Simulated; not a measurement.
# Al4, PBEsol: a self-consistent calculation at fixed positions

Program: an electronic-structure code (development build), plane waves with its own PAW datasets. The cell is a known structure type with other elements put in, then strained and with its atoms displaced. It was generated, and needn't be a real material.

## Input

Lengths are in Å, energies in eV and positions fractional. Keys for the starting density, mixing and convergence are left out.

```yaml
crystal:
  lattice:
    - [-3.159817, -0.008362, -0.002292]
    - [-0.011065, -4.169942, 0.003463]
    - [1.583544, 3.1e-05, 4.975045]
  atoms:
    - { symbol: Al, position: [0.074391, 0.917445, 0.199784] }
    - { symbol: Al, position: [0.587347, 0.564768, 0.201312] }
    - { symbol: Al, position: [0.888263, 0.09594, 0.80989] }
    - { symbol: Al, position: [0.408703, 0.418951, 0.802545] }
kpoints:
  mp_grid: { grid: [6, 4, 4], shift: [0.5, 0.5, 0.0] }
magnetization:
  spin_polarized: false
scf:
  occupations: { method: gaussian, width: 0.2823 }
  lower_state_search: "off"
hamiltonian:
  pseudopotentials: { kind: paw }
  xc: pbesol
basis:
  ecutwfc: 420
```

## Result

- Free energy: -2089.3993 eV per cell, -522.3498 eV per atom (its zero depends on the PAW datasets)
- Energy extrapolated to zero smearing: -2089.3628 eV per cell
- Valence electrons: 12
- k-points at the start of the run: 48
- Spin: not polarised

Electrons near each atom are the smooth valence density's integral over a sphere (radii in Å: Al 1.40). The spheres may overlap, only waves up to 11 Å⁻¹ are summed, and the values aren't ionic charges.

| Atom | Electrons |
|---|---|
| Al 1 | 2.67 |
| Al 2 | 2.68 |
| Al 3 | 2.78 |
| Al 4 | 2.77 |

Long-wave Fourier components of the smooth valence density, as its integral over the cell times exp(-iG·r), in electrons:

| h k l | d, Å | Re | Im |
|---|---|---|---|
| 0 0 1 | 4.974 | 2.34 | -0.04 |
| 0 1 0 | 4.170 | -0.14 | -0.22 |
| 0 1 1 | 3.198 | 1.46 | -0.08 |
| 0 1 -1 | 3.193 | -1.43 | -0.06 |
| 1 0 -1 | 3.013 | 0.03 | 0.13 |
| 1 0 0 | 3.010 | -0.03 | 0.12 |
| 0 0 2 | 2.487 | -0.23 | 0.01 |
| 1 1 -1 | 2.447 | 0.26 | 0.01 |
| 1 1 0 | 2.447 | 0.26 | 0.02 |
| 1 -1 -1 | 2.437 | 0.20 | 0.06 |
| 1 -1 0 | 2.434 | 0.21 | -0.03 |
| 0 1 2 | 2.138 | -0.04 | -0.01 |
| 0 1 -2 | 2.134 | 0.04 | 0.01 |
| 0 2 0 | 2.085 | -0.46 | -0.01 |

This state isn't known to be the ground state.
